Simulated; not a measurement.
# CdNi3N, a composed functional: a self-consistent calculation at fixed positions

Program: an electronic-structure code (development build), plane waves with its own PAW datasets. The cell is a slab in vacuum. It was generated, and needn't be a real material.

## Input

Lengths are in Å, energies in eV and positions fractional. Keys for the starting density, mixing and convergence are left out.

```yaml
crystal:
  lattice:
    - [3.857689, 0.0, 0.0]
    - [-0.009284, 3.855283, 0.0]
    - [0.0, 0.0, 19.04681008]
  atoms:
    - { symbol: Cd, position: [0.001503, 0.991313, 0.55373105] }
    - { symbol: Ni, position: [0.512815, 0.476059, 0.55009613] }
    - { symbol: Ni, position: [0.977916, 0.485327, 0.44626895] }
    - { symbol: Ni, position: [0.489724, 0.029883, 0.44935992] }
    - { symbol: "N", position: [0.506299, 0.480522, 0.4473663] }
kpoints:
  mp_grid: { grid: [5, 5, 1], shift: [0.0, 0.0, 0.0] }
magnetization:
  spin_polarized: false
scf:
  occupations: { method: methfessel_paxton, width: 0.0546 }
  lower_state_search: "off"
hamiltonian:
  pseudopotentials: { kind: paw }
  xc: { exchange: { rpw86: 0.4, rpbe: 0.6 }, correlation: pbe }
efield:
  axis: 3
  dipole_correction: true
basis:
  ecutwfc: 420
```

## Result

- Free energy: -26223.9238 eV per cell, -5244.7848 eV per atom (its zero depends on the PAW datasets)
- Energy extrapolated to zero smearing: -26223.9236 eV per cell
- Valence electrons: 79
- k-points at the start of the run: 13
- Spin: not polarised

Electrons near each atom are the smooth valence density's integral over a sphere (radii in Å: Cd 1.40, Ni 1.38, N 1.02). The spheres may overlap, only waves up to 11 Å⁻¹ are summed, and the values aren't ionic charges.

| Atom | Electrons |
|---|---|
| Cd 1 | 18.76 |
| Ni 2 | 17.56 |
| Ni 3 | 17.87 |
| Ni 4 | 18.01 |
| N 5 | 5.01 |

Long-wave Fourier components of the smooth valence density, as its integral over the cell times exp(-iG·r), in electrons:

| h k l | d, Å | Re | Im |
|---|---|---|---|
| 0 0 1 | 19.047 | -74.1 | -1.04 |
| 0 0 2 | 9.523 | 60.3 | 2.00 |
| 0 0 3 | 6.349 | -40.4 | -2.78 |
| 0 0 4 | 4.762 | 17.8 | 3.26 |
| 1 0 0 | 3.858 | -3.50 | 2.34 |
| 0 1 0 | 3.855 | -3.47 | -6.10 |
| 0 0 5 | 3.809 | 4.09 | -3.32 |
| 1 0 1 | 3.781 | 3.63 | -0.70 |
| 1 0 -1 | 3.781 | 3.40 | -3.69 |
| 0 1 1 | 3.779 | 2.22 | 7.84 |
| 0 1 -1 | 3.779 | 4.37 | 3.67 |
| 1 0 2 | 3.575 | -3.72 | -0.86 |
| 1 0 -2 | 3.575 | -3.31 | 4.45 |
| 0 1 2 | 3.574 | -0.82 | -8.43 |

This state isn't known to be the ground state.
